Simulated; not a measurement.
# IrBaO3, a composed functional: a self-consistent calculation at fixed positions

Program: an electronic-structure code (development build), plane waves with its own PAW datasets. The cell is strained, with displaced atoms. It was generated, and needn't be a real material.

## Input

Lengths are in Å, energies in eV and positions fractional. Keys for the starting density, mixing and convergence are left out.

```yaml
crystal:
  lattice:
    - [4.053007, -0.01097, 0.026568]
    - [-0.01097, 4.118093, 0.006068]
    - [0.026568, 0.006068, 4.074142]
  atoms:
    - { symbol: Ir, position: [0.001318, 0.984916, 0.03983], spin: 1.0 }
    - { symbol: Ba, position: [0.475753, 0.497002, 0.4833], spin: 0.0 }
    - { symbol: O, position: [0.507496, 0.995484, 0.016386], spin: 0.0 }
    - { symbol: O, position: [0.973363, 0.496681, 0.030214], spin: 0.0 }
    - { symbol: O, position: [0.975615, 0.025989, 0.504865], spin: 0.0 }
kpoints:
  mp_grid: { grid: [5, 5, 5], shift: [0, 0, 0] }
magnetization:
  spin_polarized: true
scf:
  occupations: { method: cold, width: 0.0592 }
hamiltonian:
  pseudopotentials: { kind: paw }
  xc: { preset: r2scan0, exx: 0.359 }
basis:
  ecutwfc: 500
```

## Result

- Free energy: -19612.0803 eV per cell, -3922.4161 eV per atom (its zero depends on the PAW datasets)
- Energy extrapolated to zero smearing: -19612.0803 eV per cell
- Valence electrons: 45
- k-points at the start of the run: 63
- Spin: collinear
- Total spin moment of the cell: about 1.0 μB

Electrons near each atom are the smooth valence density's integral over a sphere (radii in Å: Ir 1.40, Ba 1.40, O 0.95). The spheres may overlap, only waves up to 11 Å⁻¹ are summed, and the values aren't ionic charges. The spin moments are the program's own, from other spheres that don't overlap.

| Atom | Electrons | Spin moment, μB |
|---|---|---|
| Ir 1 | 16.15 | 0.47 |
| Ba 2 | 7.37 | 0.00 |
| O 3 | 5.77 | 0.10 |
| O 4 | 5.75 | 0.05 |
| O 5 | 5.77 | 0.15 |

Long-wave Fourier components of the smooth valence density, as the integral over the cell of the density times exp(-iG·r), in electrons:

| h k l | d, Å | Re | Im |
|---|---|---|---|
| 0 1 0 | 4.118 | 11.9 | 0.24 |
| 0 0 1 | 4.074 | 11.7 | -4.97 |
| 1 0 0 | 4.053 | 12.0 | 1.01 |
| 0 1 1 | 2.901 | 8.17 | 0.20 |
| 1 -1 0 | 2.896 | 7.77 | 0.50 |
| 1 0 1 | 2.892 | 7.79 | -1.61 |
| 0 1 -1 | 2.892 | 7.59 | 3.17 |
| 1 1 0 | 2.881 | 8.09 | 0.55 |
| 1 0 -1 | 2.854 | 7.47 | 2.87 |
| 1 -1 1 | 2.369 | -5.88 | -3.34 |
| 1 1 1 | 2.365 | -5.61 | -1.15 |
| 1 -1 -1 | 2.353 | -5.25 | -1.56 |
| 1 1 -1 | 2.340 | -5.70 | 0.59 |
| 0 2 0 | 2.059 | 16.1 | 0.46 |

This state isn't known to be the ground state.
